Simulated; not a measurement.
# Li4Be2Si2O8, r2SCAN: a self-consistent calculation at fixed positions

Program: an electronic-structure code (development build), plane waves with its own PAW datasets. The cell is a known structure type with other elements put in, at an estimated volume, with no exact symmetry. It was generated, and needn't be a real material.

## Input

Lengths are in Å, energies in eV and positions fractional. Keys for the starting density, mixing and convergence are left out.

```yaml
crystal:
  lattice:
    - [4.69853038, -0.12907035, -0.00395689]
    - [-0.1365162, 4.84589321, 0.12606837]
    - [-0.04063302, 0.15709223, 6.02579882]
  atoms:
    - { symbol: Li, position: [0.987437, 0.140102, 0.577903] }
    - { symbol: Li, position: [0.496884, 0.847175, 0.067312] }
    - { symbol: Li, position: [0.546465, 0.314747, 0.761911] }
    - { symbol: Li, position: [0.978923, 0.723131, 0.246855] }
    - { symbol: Be, position: [0.518503, 0.317451, 0.218361] }
    - { symbol: Be, position: [0.043327, 0.675232, 0.758925] }
    - { symbol: Si, position: [0.954523, 0.173178, 0.995047] }
    - { symbol: Si, position: [0.507001, 0.838956, 0.504105] }
    - { symbol: O, position: [0.366986, 0.1424, 0.046986] }
    - { symbol: O, position: [0.847799, 0.847104, 0.576486] }
    - { symbol: O, position: [0.425061, 0.153708, 0.456064] }
    - { symbol: O, position: [0.900493, 0.819109, 0.923298] }
    - { symbol: O, position: [0.419405, 0.648102, 0.265427] }
    - { symbol: O, position: [0.907403, 0.351083, 0.762281] }
    - { symbol: O, position: [0.883689, 0.334883, 0.203218] }
    - { symbol: O, position: [0.343005, 0.66007, 0.730406] }
kpoints:
  mp_grid: { grid: [4, 4, 3], shift: [0.0, 0.5, 0.0] }
magnetization:
  spin_polarized: false
scf:
  occupations: { method: fermi_dirac, width: 0.0293 }
  lower_state_search: "off"
hamiltonian:
  pseudopotentials: { kind: paw }
  xc: r2scan
basis:
  ecutwfc: 500
```

## Result

- Free energy: -6850.7045 eV per cell, -428.1690 eV per atom (its zero depends on the PAW datasets)
- Energy extrapolated to zero smearing: -6850.7045 eV per cell
- Valence electrons: 72
- k-points at the start of the run: 24
- Spin: not polarised

Electrons near each atom are the smooth valence density's integral over a sphere (radii in Å: Li 1.40, Be 1.31, Si 1.40, O 0.95). The spheres may overlap, only waves up to 11 Å⁻¹ are summed, and the values aren't ionic charges.

| Atom | Electrons |
|---|---|
| Li 1 | 5.79 |
| Li 2 | 6.05 |
| Li 3 | 4.20 |
| Li 4 | 3.32 |
| Be 5 | 4.41 |
| Be 6 | 6.19 |
| Si 7 | 6.15 |
| Si 8 | 6.33 |
| O 9 | 5.88 |
| O 10 | 5.99 |
| O 11 | 5.93 |
| O 12 | 5.91 |
| O 13 | 5.88 |
| O 14 | 6.02 |
| O 15 | 5.93 |
| O 16 | 5.94 |

Long-wave Fourier components of the smooth valence density, as the integral over the cell of the density times exp(-iG·r), in electrons:

| h k l | d, Å | Re | Im |
|---|---|---|---|
| 0 0 1 | 6.020 | 1.44 | 2.65 |
| 0 1 0 | 4.835 | 2.46 | 0.79 |
| 1 0 0 | 4.693 | -0.25 | 2.12 |
| 0 1 1 | 3.869 | -3.90 | -1.72 |
| 1 0 -1 | 3.711 | 6.23 | -7.42 |
| 1 0 1 | 3.692 | 0.17 | 6.78 |
| 0 1 -1 | 3.678 | 1.47 | -1.60 |
| 1 -1 0 | 3.465 | -1.87 | 0.92 |
| 1 1 0 | 3.278 | -0.43 | -0.08 |
| 1 -1 -1 | 3.058 | -0.36 | -4.77 |
| 0 0 2 | 3.010 | -4.90 | -5.17 |
| 1 -1 1 | 2.951 | -3.76 | -0.52 |
| 1 1 1 | 2.918 | -6.15 | 0.04 |
| 1 1 -1 | 2.842 | 2.90 | -6.20 |

This state isn't known to be the ground state.
